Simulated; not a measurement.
# Ca4Cd2As4, LDA: a self-consistent calculation at fixed positions

Program: an electronic-structure code (development build), plane waves with its own PAW datasets. The cell is a slab in vacuum. It was generated, and needn't be a real material.

## Input

Lengths are in Å, energies in eV and positions fractional. Keys for the starting density, mixing and convergence are left out.

```yaml
crystal:
  lattice:
    - [8.573539, 0.0, 0.0]
    - [-1.045453, -4.155, 0.0]
    - [0.0, 0.0, 22.68378338]
  atoms:
    - { symbol: Ca, position: [0.360681, 0.729476, 0.5267336] }
    - { symbol: Ca, position: [0.594677, 0.308188, 0.37471703] }
    - { symbol: Ca, position: [0.072877, 0.54574, 0.62528297] }
    - { symbol: Ca, position: [0.918597, 0.496086, 0.47488323] }
    - { symbol: Cd, position: [0.793197, 0.937308, 0.57953688] }
    - { symbol: Cd, position: [0.175234, 0.081103, 0.43186228] }
    - { symbol: As, position: [0.864976, 0.941787, 0.39496678] }
    - { symbol: As, position: [0.116034, 0.082758, 0.55296926] }
    - { symbol: As, position: [0.365553, 0.665669, 0.39027367] }
    - { symbol: As, position: [0.651864, 0.360429, 0.56186944] }
kpoints:
  mp_grid: { grid: [2, 4, 1], shift: [0.5, 0.5, 0.0] }
magnetization:
  spin_polarized: false
scf:
  occupations: { method: fermi_dirac, width: 0.0479 }
  lower_state_search: "off"
hamiltonian:
  pseudopotentials: { kind: paw }
  xc: lda
efield:
  axis: 3
  dipole_correction: true
  amplitude: -0.21
basis:
  ecutwfc: 420
```

## Result

- Free energy: -42424.9111 eV per cell, -4242.4911 eV per atom (its zero depends on the PAW datasets)
- Energy extrapolated to zero smearing: -42424.8858 eV per cell
- Valence electrons: 140
- k-points at the start of the run: 4
- Spin: not polarised

Electrons near each atom are the smooth valence density's integral over a sphere (radii in Å: Ca 1.40, Cd 1.40, As 1.40). The spheres may overlap, only waves up to 11 Å⁻¹ are summed, and the values aren't ionic charges.

| Atom | Electrons |
|---|---|
| Ca 1 | 8.41 |
| Ca 2 | 8.40 |
| Ca 3 | 8.52 |
| Ca 4 | 8.56 |
| Cd 5 | 18.93 |
| Cd 6 | 18.78 |
| As 7 | 13.99 |
| As 8 | 14.21 |
| As 9 | 13.96 |
| As 10 | 14.11 |

Long-wave Fourier components of the smooth valence density, as the integral over the cell of the density times exp(-iG·r), in electrons:

| h k l | d, Å | Re | Im |
|---|---|---|---|
| 0 0 1 | 22.684 | -120 | -6.73 |
| 0 0 2 | 11.342 | 69.3 | 7.40 |
| 1 0 0 | 8.314 | 18.7 | 2.20 |
| 1 0 1 | 7.806 | -26.2 | 6.78 |
| 1 0 -1 | 7.806 | -7.99 | -8.91 |
| 0 0 3 | 7.561 | -10.5 | 0.36 |
| 1 0 2 | 6.706 | 30.3 | -11.1 |
| 1 0 -2 | 6.706 | -4.60 | 7.30 |
| 0 0 4 | 5.671 | -33.9 | -13.6 |
| 1 0 3 | 5.594 | -30.3 | 7.84 |
| 1 0 -3 | 5.594 | 16.4 | 3.25 |
| 1 0 4 | 4.685 | 25.2 | 0.55 |
| 1 0 -4 | 4.685 | -23.8 | -17.4 |
| 0 0 5 | 4.537 | 52.6 | 25.8 |

This state isn't known to be the ground state.
